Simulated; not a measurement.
# Cr5Os2, r2SCAN: a self-consistent calculation at fixed positions

Program: an electronic-structure code (development build), plane waves with its own PAW datasets. The cell is a crystal's, with a point defect. It was generated, and needn't be a real material.

## Input

Lengths are in Å, energies in eV and positions fractional. Keys for the starting density, mixing and convergence are left out.

```yaml
crystal:
  lattice:
    - [4.812253, 0.080312, -0.008346]
    - [0.080312, 4.523428, -0.216786]
    - [-0.008346, -0.216786, 4.689664]
  atoms:
    - { symbol: Cr, position: [0.24927, 0.992686, 0.501565] }
    - { symbol: Cr, position: [0.731312, 0.989675, 0.538786] }
    - { symbol: Cr, position: [0.53522, 0.270489, 0.02535] }
    - { symbol: Cr, position: [0.990297, 0.486071, 0.7487] }
    - { symbol: Cr, position: [0.037149, 0.544232, 0.223083] }
    - { symbol: Os, position: [0.988486, 0.969577, 0.002093] }
    - { symbol: Os, position: [0.49072, 0.535791, 0.470038] }
kpoints:
  mp_grid: { grid: [4, 4, 4], shift: [0.0, 0.5, 0.0] }
magnetization:
  spin_polarized: false
scf:
  occupations: { method: fermi_dirac }
  lower_state_search: "off"
hamiltonian:
  pseudopotentials: { kind: paw }
  xc: r2scan
basis:
  ecutwfc: 500
```

## Result

- Free energy: -39703.2901 eV per cell, -5671.8986 eV per atom (its zero depends on the PAW datasets)
- Energy extrapolated to zero smearing: -39703.1636 eV per cell
- Valence electrons: 102
- k-points at the start of the run: 32
- Spin: not polarised

Electrons near each atom are the smooth valence density's integral over a sphere (radii in Å: Cr 1.40, Os 1.40). The spheres may overlap, only waves up to 11 Å⁻¹ are summed, and the values aren't ionic charges.

| Atom | Electrons |
|---|---|
| Cr 1 | 13.87 |
| Cr 2 | 13.86 |
| Cr 3 | 13.49 |
| Cr 4 | 13.82 |
| Cr 5 | 14.08 |
| Os 6 | 15.12 |
| Os 7 | 15.16 |

Long-wave Fourier components of the smooth valence density, as its integral over the cell times exp(-iG·r), in electrons:

| h k l | d, Å | Re | Im |
|---|---|---|---|
| 1 0 0 | 4.810 | 10.4 | 0.67 |
| 0 0 1 | 4.674 | -9.36 | -1.27 |
| 0 1 0 | 4.507 | -0.93 | -2.80 |
| 0 1 -1 | 3.408 | -5.36 | -14.8 |
| 1 0 -1 | 3.354 | 17.9 | 0.04 |
| 1 0 1 | 3.350 | 7.97 | 6.92 |
| 1 1 0 | 3.346 | 3.07 | 13.6 |
| 1 -1 0 | 3.234 | -2.48 | -8.34 |
| 0 1 1 | 3.102 | -1.18 | -6.42 |
| 1 1 -1 | 2.816 | -1.88 | 16.7 |
| 1 -1 1 | 2.747 | -4.66 | -13.3 |
| 1 1 1 | 2.635 | 7.21 | 8.72 |
| 1 -1 -1 | 2.580 | 2.48 | -9.36 |
| 2 0 0 | 2.405 | 20.2 | -6.06 |

This state isn't known to be the ground state.
